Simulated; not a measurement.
# Al2C2Ca, a composed functional: a self-consistent calculation at fixed positions

Program: an electronic-structure code (development build), plane waves with its own PAW datasets. The cell is a known structure type with other elements put in, then strained and with its atoms displaced. It was generated, and needn't be a real material.

## Input

Lengths are in Å, energies in eV and positions fractional. Keys for the starting density, mixing and convergence are left out.

```yaml
crystal:
  lattice:
    - [3.54769, 0.000113, 0.033139]
    - [-1.773748, 3.085656, 0.036959]
    - [0.057083, 0.106469, 6.344753]
  atoms:
    - { symbol: Al, position: [0.345714, 0.682503, 0.385834] }
    - { symbol: Al, position: [0.728184, 0.393904, 0.606041] }
    - { symbol: C, position: [0.366253, 0.684912, 0.768107] }
    - { symbol: C, position: [0.633994, 0.384238, 0.246239] }
    - { symbol: Ca, position: [0.023935, 0.005785, 0.02279] }
kpoints:
  mp_grid: { grid: [6, 6, 3], shift: [0.5, 0.0, 0.5] }
magnetization:
  spin_polarized: false
scf:
  occupations: { method: gaussian, width: 0.0127 }
  lower_state_search: "off"
hamiltonian:
  pseudopotentials: { kind: paw }
  xc: { exchange: b88, correlation: pbe }
basis:
  ecutwfc: 420
```

## Result

- Free energy: -3403.5696 eV per cell, -680.7139 eV per atom (its zero depends on the PAW datasets)
- Energy extrapolated to zero smearing: -3403.5696 eV per cell
- Valence electrons: 24
- k-points at the start of the run: 54
- Spin: not polarised

Electrons near each atom are the smooth valence density's integral over a sphere (radii in Å: Al 1.40, C 1.06, Ca 1.40). The spheres may overlap, only waves up to 11 Å⁻¹ are summed, and the values aren't ionic charges.

| Atom | Electrons |
|---|---|
| Al 1 | 2.55 |
| Al 2 | 2.40 |
| C 3 | 3.56 |
| C 4 | 3.71 |
| Ca 5 | 8.70 |

Long-wave Fourier components of the smooth valence density, as its integral over the cell times exp(-iG·r), in electrons:

| h k l | d, Å | Re | Im |
|---|---|---|---|
| 0 0 1 | 6.341 | 5.74 | -1.28 |
| 0 0 2 | 3.171 | 0.76 | -1.23 |
| 0 1 0 | 3.084 | 2.21 | 0.56 |
| 1 -1 0 | 3.076 | 4.18 | -0.95 |
| 1 0 0 | 3.075 | 2.00 | -0.77 |
| 0 1 1 | 2.812 | 2.31 | -0.10 |
| 1 0 1 | 2.803 | 8.08 | -1.57 |
| 1 -1 -1 | 2.768 | 9.34 | 1.25 |
| 1 -1 1 | 2.766 | 1.42 | -2.09 |
| 0 1 -1 | 2.737 | 8.49 | -0.08 |
| 1 0 -1 | 2.732 | 2.31 | -0.33 |
| 0 1 2 | 2.249 | 5.32 | -1.74 |
| 1 0 2 | 2.244 | 6.19 | -2.05 |
| 1 -1 -2 | 2.209 | 4.92 | 1.06 |

This state isn't known to be the ground state.
